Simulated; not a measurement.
# Rh7FPd2Sb, r2SCAN: a self-consistent calculation at fixed positions

Program: an electronic-structure code (development build), plane waves with its own PAW datasets. The cell is a stack of two films. It was generated, and needn't be a real material.

## Input

Lengths are in Å, energies in eV and positions fractional. Keys for the starting density, mixing and convergence are left out.

```yaml
crystal:
  lattice:
    - [3.319758, -0.058353, -0.01852]
    - [-1.609344, -3.076053, 0.068058]
    - [-0.078948, -0.289431, 14.762825]
  atoms:
    - { symbol: Rh, position: [0.670489, 0.463521, 0.033297] }
    - { symbol: Rh, position: [0.410012, 0.830833, 0.128561] }
    - { symbol: Rh, position: [0.043893, 0.202016, 0.198707] }
    - { symbol: Rh, position: [0.745059, 0.504561, 0.288211] }
    - { symbol: Rh, position: [0.381919, 0.814929, 0.367835] }
    - { symbol: Rh, position: [0.094737, 0.165864, 0.445983] }
    - { symbol: Rh, position: [0.721525, 0.464072, 0.531103] }
    - { symbol: F, position: [0.946353, 0.116087, 0.915164] }
    - { symbol: Pd, position: [0.928486, 0.093283, 0.638067] }
    - { symbol: Pd, position: [0.588349, 0.412213, 0.818615] }
    - { symbol: Sb, position: [0.238218, 0.761954, 0.726671] }
kpoints:
  mp_grid: { grid: [6, 6, 2], shift: [0.5, 0.5, 0.0] }
magnetization:
  spin_polarized: false
scf:
  occupations: { method: gaussian, width: 0.0682 }
  lower_state_search: "off"
hamiltonian:
  pseudopotentials: { kind: paw }
  xc: r2scan
total_charge: -1
basis:
  ecutwfc: 500
```

## Result

- Free energy: -66152.8855 eV per cell, -6013.8987 eV per atom (its zero depends on the PAW datasets)
- Energy extrapolated to zero smearing: -66152.8729 eV per cell
- Valence electrons: 178
- k-points at the start of the run: 36
- Spin: not polarised

Electrons near each atom are the smooth valence density's integral over a sphere (radii in Å: Rh 1.40, F 0.96, Pd 1.40, Sb 1.40). The spheres may overlap, only waves up to 11 Å⁻¹ are summed, and the values aren't ionic charges.

| Atom | Electrons |
|---|---|
| Rh 1 | 16.35 |
| Rh 2 | 17.31 |
| Rh 3 | 17.47 |
| Rh 4 | 17.33 |
| Rh 5 | 17.45 |
| Rh 6 | 17.37 |
| Rh 7 | 16.97 |
| F 8 | 6.69 |
| Pd 9 | 18.27 |
| Pd 10 | 17.73 |
| Sb 11 | 14.11 |

Long-wave Fourier components of the smooth valence density, as its integral over the cell times exp(-iG·r), in electrons:

| h k l | d, Å | Re | Im |
|---|---|---|---|
| 0 0 1 | 14.754 | -14.3 | -14.6 |
| 0 0 2 | 7.377 | -10.7 | -6.53 |
| 0 0 3 | 4.918 | -6.10 | -12.6 |
| 0 0 4 | 3.688 | -3.45 | -3.46 |
| 0 1 0 | 3.102 | -9.39 | -12.4 |
| 0 1 1 | 3.060 | -2.80 | 2.48 |
| 0 1 -1 | 3.012 | -12.9 | 2.49 |
| 1 0 0 | 2.969 | 1.27 | 12.9 |
| 0 0 5 | 2.951 | 3.47 | -5.14 |
| 1 0 1 | 2.915 | -20.7 | 6.84 |
| 1 0 -1 | 2.906 | -9.83 | 1.09 |
| 0 1 2 | 2.900 | -1.21 | -19.6 |
| 1 -1 0 | 2.885 | 4.32 | -5.45 |
| 1 -1 -1 | 2.847 | -8.83 | -9.97 |

This state isn't known to be the ground state.
